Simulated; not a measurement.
# Si2Ag2Gd, PBE +U: a self-consistent calculation at fixed positions

Program: an electronic-structure code (development build), plane waves with its own PAW datasets. The cell is strained, with displaced atoms. It was generated, and needn't be a real material.

## Input

Lengths are in Å, energies in eV and positions fractional. Keys for the starting density, mixing and convergence are left out.

```yaml
crystal:
  lattice:
    - [0.012786, 4.178901, -0.013245]
    - [4.192023, 0.012786, 0.003643]
    - [2.097705, 2.112929, -5.403136]
  atoms:
    - { symbol: Si, position: [0.385294, 0.354289, 0.253002] }
    - { symbol: Si, position: [0.614502, 0.616518, 0.766296] }
    - { symbol: Ag, position: [0.741992, 0.2562, 0.505674] }
    - { symbol: Ag, position: [0.211122, 0.728039, 0.520291] }
    - { symbol: Gd, position: [0.996259, 0.013377, 0.976986] }
kpoints:
  mp_grid: { grid: [5, 5, 4], shift: [0.0, 0.5, 0.0] }
magnetization:
  spin_polarized: true
scf:
  occupations: { method: gaussian, width: 0.1062 }
hamiltonian:
  pseudopotentials: { kind: paw }
  xc: pbe
  hubbard:
    projectors: all-electron-ortho-atomic
    sites: [{ species: Gd, l: f, u: 6.96, j: 0.59 }]
basis:
  ecutwfc: 420
```

## Result

- Free energy: -25786.2624 eV per cell, -5157.2525 eV per atom (its zero depends on the PAW datasets)
- Energy extrapolated to zero smearing: -25786.2585 eV per cell
- Valence electrons: 64
- k-points at the start of the run: 51
- Spin: collinear
- Total spin moment of the cell: about 7.2 μB

Electrons near each atom are the smooth valence density's integral over a sphere (radii in Å: Si 1.40, Ag 1.40, Gd 1.40). The spheres may overlap, only waves up to 11 Å⁻¹ are summed, and the values aren't ionic charges. The spin moments are the program's own, from other spheres that don't overlap.

| Atom | Electrons | Spin moment, μB |
|---|---|---|
| Si 1 | 3.41 | -0.02 |
| Si 2 | 3.52 | -0.02 |
| Ag 3 | 18.37 | -0.01 |
| Ag 4 | 18.38 | -0.01 |
| Gd 5 | 15.62 | 7.11 |

Eigenvalues of the Hubbard occupation matrices (spin up; spin down):

- Gd 5 4f: 1.00 1.00 1.00 1.00 1.00 1.00 1.00; 0.00 0.00 0.00 0.00 0.00 0.00 0.00

Long-wave Fourier components of the smooth valence density, as its integral over the cell times exp(-iG·r), in electrons:

| h k l | d, Å | Re | Im |
|---|---|---|---|
| 0 0 1 | 5.398 | -18.1 | 4.81 |
| 0 1 0 | 3.910 | 7.31 | -1.43 |
| 0 1 1 | 3.905 | 10.9 | 0.63 |
| 1 0 1 | 3.905 | 8.22 | 2.17 |
| 1 0 0 | 3.889 | 12.5 | 0.72 |
| 1 1 1 | 2.969 | -12.4 | -1.94 |
| 1 -1 0 | 2.950 | -12.7 | -1.55 |
| 1 0 2 | 2.736 | 10.2 | 2.79 |
| 0 1 -1 | 2.733 | 13.4 | -1.57 |
| 0 1 2 | 2.728 | 10.3 | 1.89 |
| 1 0 -1 | 2.718 | 7.06 | -1.84 |
| 0 0 2 | 2.699 | 30.2 | -0.85 |
| 1 1 2 | 2.605 | 31.2 | 2.81 |
| 1 1 0 | 2.598 | 30.6 | 3.76 |

This state isn't known to be the ground state.
